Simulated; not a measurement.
# Se4Cr2Ag2, PBE: a self-consistent calculation at fixed positions

Program: an electronic-structure code (development build), plane waves with its own PAW datasets. The cell is strained, with displaced atoms. It was generated, and needn't be a real material.

## Input

Lengths are in Å, energies in eV and positions fractional. Keys for the starting density, mixing and convergence are left out.

```yaml
crystal:
  lattice:
    - [5.723259, 3.24288, 0.049302]
    - [-1.835123, 3.117082, -0.160949]
    - [-1.669979, 0.77822, 6.80868]
  atoms:
    - { symbol: Se, position: [0.079969, 0.821201, 0.416024] }
    - { symbol: Se, position: [0.579887, 0.3224, 0.421704] }
    - { symbol: Cr, position: [0.362444, 0.909883, 0.158765] }
    - { symbol: Cr, position: [0.895925, 0.399646, 0.19162] }
    - { symbol: Ag, position: [0.122827, 0.58144, 0.784007] }
    - { symbol: Ag, position: [0.631544, 0.050678, 0.829166] }
    - { symbol: Se, position: [0.001999, 0.008366, 0.980947] }
    - { symbol: Se, position: [0.506467, 0.487621, 0.002699] }
kpoints:
  mp_grid: { grid: [3, 5, 3], shift: [0.0, 0.5, 0.0] }
magnetization:
  spin_polarized: false
scf:
  occupations: { method: fermi_dirac, width: 0.0373 }
  lower_state_search: "off"
hamiltonian:
  pseudopotentials: { kind: paw }
  xc: pbe
basis:
  ecutwfc: 420
```

## Result

- Free energy: -43810.4233 eV per cell, -5476.3029 eV per atom (its zero depends on the PAW datasets)
- Energy extrapolated to zero smearing: -43810.4000 eV per cell
- Valence electrons: 130
- k-points at the start of the run: 23
- Spin: not polarised

Electrons near each atom are the smooth valence density's integral over a sphere (radii in Å: Se 1.40, Cr 1.40, Ag 1.40). The spheres may overlap, only waves up to 11 Å⁻¹ are summed, and the values aren't ionic charges.

| Atom | Electrons |
|---|---|
| Se 1 | 15.00 |
| Se 2 | 14.84 |
| Cr 3 | 13.32 |
| Cr 4 | 13.24 |
| Ag 5 | 18.17 |
| Ag 6 | 18.26 |
| Se 7 | 15.44 |
| Se 8 | 15.50 |

Long-wave Fourier components of the smooth valence density, as its integral over the cell times exp(-iG·r), in electrons:

| h k l | d, Å | Re | Im |
|---|---|---|---|
| 0 0 1 | 6.876 | 27.0 | -3.26 |
| 1 0 0 | 6.509 | 2.50 | -0.86 |
| 1 0 -1 | 5.107 | -3.00 | 0.36 |
| 1 0 1 | 4.421 | -3.73 | 2.01 |
| 0 1 0 | 3.567 | 1.44 | 0.44 |
| 0 0 2 | 3.438 | 3.80 | 23.7 |
| 0 1 1 | 3.414 | 2.11 | 0.47 |
| 2 0 0 | 3.255 | 35.4 | -27.8 |
| 1 0 -2 | 3.238 | -0.97 | 1.93 |
| 1 1 0 | 3.139 | 27.4 | 18.1 |
| 2 0 -1 | 3.120 | -20.1 | 21.1 |
| 1 -1 0 | 3.117 | -21.6 | -16.4 |
| 1 -1 -1 | 3.106 | 28.8 | 24.4 |
| 0 1 -1 | 2.965 | 8.13 | -2.61 |

This state isn't known to be the ground state.
